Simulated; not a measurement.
# LuO, BLYP: a self-consistent calculation at fixed positions

Program: an electronic-structure code (development build), plane waves with its own PAW datasets. The cell is a known structure type with other elements put in, then strained and with its atoms displaced. It was generated, and needn't be a real material.

## Input

Lengths are in Å, energies in eV and positions fractional. Keys for the starting density, mixing and convergence are left out.

```yaml
crystal:
  lattice:
    - [0.049893, 2.411163, 2.413032]
    - [2.444595, 0.005598, 2.457327]
    - [2.413569, 2.424431, 0.036625]
  atoms:
    - { symbol: Lu, position: [0.056284, 0.992393, 0.977567] }
    - { symbol: O, position: [0.518414, 0.491652, 0.492458] }
kpoints:
  mp_grid: { grid: [7, 6, 6], shift: [0.5, 0.0, 0.5] }
magnetization:
  spin_polarized: false
scf:
  occupations: { method: fermi_dirac }
  lower_state_search: "off"
hamiltonian:
  pseudopotentials: { kind: paw }
  xc: blyp
basis:
  ecutwfc: 420
```

## Result

- Free energy: -15328.0533 eV per cell, -7664.0267 eV per atom (its zero depends on the PAW datasets)
- Energy extrapolated to zero smearing: -15328.0380 eV per cell
- Valence electrons: 31
- k-points at the start of the run: 126
- Spin: not polarised

Electrons near each atom are the smooth valence density's integral over a sphere (radii in Å: Lu 1.40, O 0.95). The spheres may overlap, only waves up to 11 Å⁻¹ are summed, and the values aren't ionic charges.

| Atom | Electrons |
|---|---|
| Lu 1 | 23.06 |
| O 2 | 5.68 |

Long-wave Fourier components of the smooth valence density, as the integral over the cell of the density times exp(-iG·r), in electrons:

| h k l | d, Å | Re | Im |
|---|---|---|---|
| 1 1 1 | 2.820 | 12.1 | -2.66 |
| 0 1 0 | 2.812 | 12.3 | 0.57 |
| 0 0 1 | 2.764 | 12.0 | 2.10 |
| 1 0 0 | 2.744 | 11.1 | -5.16 |
| 1 1 0 | 2.416 | 18.0 | -4.72 |
| 1 0 1 | 2.415 | 18.3 | -3.40 |
| 0 1 1 | 2.403 | 18.3 | 3.16 |
| 1 2 1 | 1.733 | 12.9 | -1.15 |
| 0 1 -1 | 1.711 | 12.7 | -0.95 |
| 1 1 2 | 1.710 | 12.8 | -0.17 |
| 2 1 1 | 1.705 | 11.3 | -5.44 |
| 1 -1 0 | 1.697 | 11.8 | -4.41 |
| 1 0 -1 | 1.676 | 11.1 | -5.16 |
| 1 2 0 | 1.470 | 6.29 | -2.08 |

This state isn't known to be the ground state.
